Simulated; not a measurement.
# Cd2BF6, PBE: a self-consistent calculation at fixed positions

Program: an electronic-structure code (development build), plane waves with its own PAW datasets. The cell is a known structure type with other elements put in, at an estimated volume. It was generated, and needn't be a real material.

## Input

Lengths are in Å, energies in eV and positions fractional. Keys for the starting density, mixing and convergence are left out.

```yaml
crystal:
  lattice:
    - [0.0, 3.766517, 3.766517]
    - [3.766517, 0.0, 3.766517]
    - [3.766517, 3.766517, 0.0]
  atoms:
    - { symbol: Cd, position: [0.25, 0.25, 0.25] }
    - { symbol: Cd, position: [0.75, 0.75, 0.75] }
    - { symbol: B, position: [0.0, 0.0, 0.0] }
    - { symbol: F, position: [0.7933, 0.2067, 0.2067] }
    - { symbol: F, position: [0.2067, 0.7933, 0.2067] }
    - { symbol: F, position: [0.2067, 0.7933, 0.7933] }
    - { symbol: F, position: [0.7933, 0.2067, 0.7933] }
    - { symbol: F, position: [0.2067, 0.2067, 0.7933] }
    - { symbol: F, position: [0.7933, 0.7933, 0.2067] }
kpoints:
  mp_grid: { grid: [4, 4, 4], shift: [0.0, 0.0, 0.0] }
magnetization:
  spin_polarized: false
scf:
  occupations: { method: methfessel_paxton, width: 0.0423 }
  lower_state_search: "off"
hamiltonian:
  pseudopotentials: { kind: paw }
  xc: pbe
basis:
  ecutwfc: 420
```

## Result

- Free energy: -21514.7725 eV per cell, -2390.5303 eV per atom (its zero depends on the PAW datasets)
- Energy extrapolated to zero smearing: -21514.7728 eV per cell
- Valence electrons: 85
- k-points at the start of the run: 8
- Spin: not polarised

Electrons near each atom are the smooth valence density's integral over a sphere (radii in Å: Cd 1.40, B 1.15, F 0.96). The spheres may overlap, only waves up to 11 Å⁻¹ are summed, and the values aren't ionic charges.

| Atom | Electrons |
|---|---|
| Cd 1 | 18.35 |
| Cd 2 | 18.35 |
| B 3 | 4.89 |
| F 4 | 6.78 |
| F 5 | 6.78 |
| F 6 | 6.78 |
| F 7 | 6.78 |
| F 8 | 6.78 |
| F 9 | 6.78 |

Long-wave Fourier components of the smooth valence density, as its integral over the cell times exp(-iG·r), in electrons:

| h k l | d, Å | Re | Im |
|---|---|---|---|
| 0 0 1 | 4.349 | 11.8 | 0.00 |
| 0 1 0 | 4.349 | 11.8 | 0.00 |
| 1 0 0 | 4.349 | 11.8 | 0.00 |
| 1 1 1 | 4.349 | 11.8 | 0.00 |
| 0 1 1 | 3.767 | -15.1 | 0.00 |
| 1 0 1 | 3.767 | -15.1 | 0.00 |
| 1 1 0 | 3.767 | -15.1 | 0.00 |
| 0 1 -1 | 2.663 | 18.3 | 0.00 |
| 1 0 -1 | 2.663 | 18.3 | 0.00 |
| 1 1 2 | 2.663 | 18.3 | 0.00 |
| 1 2 1 | 2.663 | 18.3 | 0.00 |
| 1 -1 0 | 2.663 | 18.3 | 0.00 |
| 2 1 1 | 2.663 | 18.3 | 0.00 |
| 1 1 -1 | 2.271 | -1.15 | 0.00 |

This state isn't known to be the ground state.
